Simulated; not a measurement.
# Pb3YNGeCa3, r2SCAN: a self-consistent calculation at fixed positions

Program: an electronic-structure code (development build), plane waves with its own PAW datasets. The cell is a stack of two films. It was generated, and needn't be a real material.

## Input

Lengths are in Å, energies in eV and positions fractional. Keys for the starting density, mixing and convergence are left out.

```yaml
crystal:
  lattice:
    - [4.6569, 0.03946, 0.009874]
    - [0.03946, 4.643237, -0.101507]
    - [0.020362, -0.209339, 10.065119]
  atoms:
    - { symbol: Pb, position: [0.509591, 0.648729, 0.142503] }
    - { symbol: Pb, position: [0.501883, 0.161392, 0.378962] }
    - { symbol: Pb, position: [0.987351, 0.10917, 0.123892] }
    - { symbol: "Y", position: [0.96921, 0.66133, 0.397886] }
    - { symbol: "N", position: [0.538321, 0.664422, 0.855976] }
    - { symbol: Ge, position: [0.071839, 0.196406, 0.608533] }
    - { symbol: Ca, position: [0.605973, 0.684175, 0.633913] }
    - { symbol: Ca, position: [0.108949, 0.725036, 0.876265] }
    - { symbol: Ca, position: [0.592154, 0.22077, 0.856574] }
kpoints:
  mp_grid: { grid: [4, 4, 2], shift: [0.0, 0.5, 0.5] }
magnetization:
  spin_polarized: false
scf:
  occupations: { method: fermi_dirac }
  lower_state_search: "off"
hamiltonian:
  pseudopotentials: { kind: paw }
  xc: r2scan
basis:
  ecutwfc: 500
```

## Result

- Free energy: -49778.8409 eV per cell, -5530.9823 eV per atom (its zero depends on the PAW datasets)
- Energy extrapolated to zero smearing: -49778.7954 eV per cell
- Valence electrons: 102
- k-points at the start of the run: 16
- Spin: not polarised

Electrons near each atom are the smooth valence density's integral over a sphere (radii in Å: Pb 1.40, Y 1.40, N 1.02, Ge 1.40, Ca 1.40). The spheres may overlap, only waves up to 11 Å⁻¹ are summed, and the values aren't ionic charges.

| Atom | Electrons |
|---|---|
| Pb 1 | 12.06 |
| Pb 2 | 12.12 |
| Pb 3 | 12.13 |
| Y 4 | 8.84 |
| N 5 | 4.91 |
| Ge 6 | 12.86 |
| Ca 7 | 8.61 |
| Ca 8 | 8.79 |
| Ca 9 | 8.72 |

Long-wave Fourier components of the smooth valence density, as its integral over the cell times exp(-iG·r), in electrons:

| h k l | d, Å | Re | Im |
|---|---|---|---|
| 0 0 1 | 10.058 | -1.28 | -1.37 |
| 0 0 2 | 5.029 | -0.54 | -2.83 |
| 1 0 0 | 4.656 | -3.05 | 2.95 |
| 0 1 0 | 4.640 | 2.22 | -1.11 |
| 0 1 -1 | 4.283 | -0.51 | 12.4 |
| 1 0 1 | 4.233 | -3.12 | 2.14 |
| 1 0 -1 | 4.218 | -5.33 | -1.08 |
| 0 1 1 | 4.146 | -2.24 | 5.38 |
| 0 1 -2 | 3.485 | 5.73 | 0.47 |
| 1 0 2 | 3.425 | 6.90 | -13.8 |
| 1 0 -2 | 3.409 | 8.95 | 9.42 |
| 0 0 3 | 3.353 | -9.47 | -0.19 |
| 0 1 2 | 3.340 | -2.16 | -5.34 |
| 1 1 0 | 3.315 | 7.00 | -9.30 |

This state isn't known to be the ground state.
